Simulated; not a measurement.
# Ni2Ga4Nd2, PBE +U: a self-consistent calculation at fixed positions

Program: an electronic-structure code (development build), plane waves with its own PAW datasets. The cell is strained, with displaced atoms. It was generated, and needn't be a real material.

## Input

Lengths are in Å, energies in eV and positions fractional. Keys for the starting density, mixing and convergence are left out.

```yaml
crystal:
  lattice:
    - [4.208979, 0.004138, 0.001921]
    - [2.09582, -8.830348, 0.015847]
    - [-0.001894, 0.007006, -4.129771]
  atoms:
    - { symbol: Ni, position: [0.415767, 0.148599, 0.478659], spin: 2.0 }
    - { symbol: Ni, position: [0.588958, 0.839796, 0.50699], spin: -2.0 }
    - { symbol: Ga, position: [0.983917, 0.997734, 0.506391] }
    - { symbol: Nd, position: [0.138811, 0.722456, 0.988072], spin: 3.0 }
    - { symbol: Nd, position: [0.900745, 0.256548, 0.016034], spin: -3.0 }
    - { symbol: Ga, position: [0.312146, 0.426132, 0.472006] }
    - { symbol: Ga, position: [0.666159, 0.575547, 0.461286] }
    - { symbol: Ga, position: [0.508608, 0.007569, 0.990461] }
kpoints:
  mp_grid: { grid: [5, 2, 4], shift: [0.0, 0.5, 0.5] }
magnetization:
  spin_polarized: true
scf:
  occupations: { method: methfessel_paxton, width: 0.0682 }
hamiltonian:
  pseudopotentials: { kind: paw }
  xc: pbe
  hubbard:
    projectors: all-electron-ortho-atomic
    sites: [{ species: Ni, l: d, u_eff: 5.77 }]
basis:
  ecutwfc: 420
```

## Result

- Free energy: -41472.0388 eV per cell, -5184.0048 eV per atom (its zero depends on the PAW datasets)
- Energy extrapolated to zero smearing: -41472.0391 eV per cell
- Valence electrons: 116
- k-points at the start of the run: 20
- Spin: collinear
- Total spin moment of the cell: about 0.1 μB

Electrons near each atom are the smooth valence density's integral over a sphere (radii in Å: Ni 1.38, Ga 1.40, Nd 1.40). The spheres may overlap, only waves up to 11 Å⁻¹ are summed, and the values aren't ionic charges. The spin moments are the program's own, from other spheres that don't overlap.

| Atom | Electrons | Spin moment, μB |
|---|---|---|
| Ni 1 | 17.96 | 0.02 |
| Ni 2 | 17.88 | -0.02 |
| Ga 3 | 12.22 | 0.00 |
| Nd 4 | 11.53 | 3.20 |
| Nd 5 | 11.54 | -3.15 |
| Ga 6 | 12.22 | 0.00 |
| Ga 7 | 12.26 | 0.00 |
| Ga 8 | 12.26 | 0.00 |

Long-wave Fourier components of the smooth valence density, as its integral over the cell times exp(-iG·r), in electrons:

| h k l | d, Å | Re | Im |
|---|---|---|---|
| 0 1 0 | 8.832 | 19.6 | 0.24 |
| 0 2 0 | 4.416 | 4.39 | -4.16 |
| 0 0 1 | 4.130 | -33.5 | -4.99 |
| 1 0 0 | 4.096 | -22.8 | -0.26 |
| 1 1 0 | 4.093 | -17.7 | 1.03 |
| 0 1 -1 | 3.746 | 2.34 | -5.36 |
| 0 1 1 | 3.736 | -4.25 | 2.38 |
| 1 -1 0 | 3.427 | 2.69 | 4.32 |
| 1 2 0 | 3.421 | -9.14 | 2.84 |
| 0 2 -1 | 3.022 | -10.8 | -1.34 |
| 0 2 1 | 3.011 | -15.9 | -3.04 |
| 0 3 0 | 2.944 | -7.60 | -2.98 |
| 1 1 -1 | 2.909 | 15.0 | -1.00 |
| 1 0 -1 | 2.908 | 22.1 | -3.68 |

This state isn't known to be the ground state. An open f shell has many self-consistent states, and a run often ends in a higher one.
